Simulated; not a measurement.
# K4N4C4S4, a composed functional: a self-consistent calculation at fixed positions

Program: an electronic-structure code (development build), plane waves with its own PAW datasets. The cell matches entry 1010625 of the Crystallography Open Database, at 0.981 times its volume per atom.

## Input

Lengths are in Å, energies in eV and positions fractional. Keys for the starting density, mixing and convergence are left out.

```yaml
crystal:
  lattice:
    - [6.617927, 0.0, 0.0]
    - [0.0, 7.532115, 0.0]
    - [0.0, 0.0, 6.593085]
  atoms:
    - { symbol: K, position: [0.212, 0.0, 0.75] }
    - { symbol: K, position: [0.788, 0.5, 0.25] }
    - { symbol: K, position: [0.788, 0.0, 0.25] }
    - { symbol: K, position: [0.212, 0.5, 0.75] }
    - { symbol: "N", position: [0.08, 0.25, 0.4] }
    - { symbol: "N", position: [0.92, 0.25, 0.9] }
    - { symbol: "N", position: [0.08, 0.75, 0.1] }
    - { symbol: "N", position: [0.92, 0.75, 0.6] }
    - { symbol: C, position: [0.205, 0.25, 0.28] }
    - { symbol: C, position: [0.795, 0.25, 0.78] }
    - { symbol: C, position: [0.205, 0.75, 0.22] }
    - { symbol: C, position: [0.795, 0.75, 0.72] }
    - { symbol: S, position: [0.385, 0.25, 0.095] }
    - { symbol: S, position: [0.615, 0.25, 0.595] }
    - { symbol: S, position: [0.385, 0.75, 0.405] }
    - { symbol: S, position: [0.615, 0.75, 0.905] }
kpoints:
  mp_grid: { grid: [3, 3, 3], shift: [0.5, 0.0, 0.0] }
magnetization:
  spin_polarized: false
scf:
  occupations: { method: fermi_dirac }
  lower_state_search: "off"
hamiltonian:
  pseudopotentials: { kind: paw }
  xc: { exchange: r2scan, correlation: pbe }
basis:
  ecutwfc: 500
```

## Result

- Free energy: -12347.6395 eV per cell, -771.7275 eV per atom (its zero depends on the PAW datasets)
- Energy extrapolated to zero smearing: -12347.6395 eV per cell
- Valence electrons: 96
- k-points at the start of the run: 8
- Spin: not polarised

Electrons near each atom are the smooth valence density's integral over a sphere (radii in Å: K 1.40, N 1.02, C 1.06, S 1.32). The spheres may overlap, only waves up to 11 Å⁻¹ are summed, and the values aren't ionic charges.

| Atom | Electrons |
|---|---|
| K 1 | 7.83 |
| K 2 | 7.83 |
| K 3 | 7.83 |
| K 4 | 7.83 |
| N 5 | 5.42 |
| N 6 | 5.42 |
| N 7 | 5.42 |
| N 8 | 5.42 |
| C 9 | 4.86 |
| C 10 | 4.86 |
| C 11 | 4.86 |
| C 12 | 4.86 |
| S 13 | 5.59 |
| S 14 | 5.59 |
| S 15 | 5.59 |
| S 16 | 5.59 |

Long-wave Fourier components of the smooth valence density, as its integral over the cell times exp(-iG·r), in electrons:

| h k l | d, Å | Re | Im |
|---|---|---|---|
| 1 0 0 | 6.618 | 12.2 | 0.00 |
| 1 0 1 | 4.671 | 3.48 | 0.00 |
| 1 0 -1 | 4.671 | -3.48 | 0.00 |
| 1 1 1 | 3.970 | -0.15 | 0.00 |
| 1 1 -1 | 3.970 | -0.15 | 0.00 |
| 1 -1 1 | 3.970 | 0.15 | 0.00 |
| 1 -1 -1 | 3.970 | 0.15 | 0.00 |
| 0 2 0 | 3.766 | -16.9 | 0.00 |
| 2 0 0 | 3.309 | -18.0 | 0.00 |
| 0 0 2 | 3.296 | -21.6 | 0.00 |
| 1 2 0 | 3.273 | -1.78 | 0.00 |
| 1 -2 0 | 3.273 | -1.78 | 0.00 |
| 0 1 2 | 3.020 | 6.47 | 0.00 |
| 0 1 -2 | 3.020 | -6.47 | 0.00 |

This state isn't known to be the ground state.
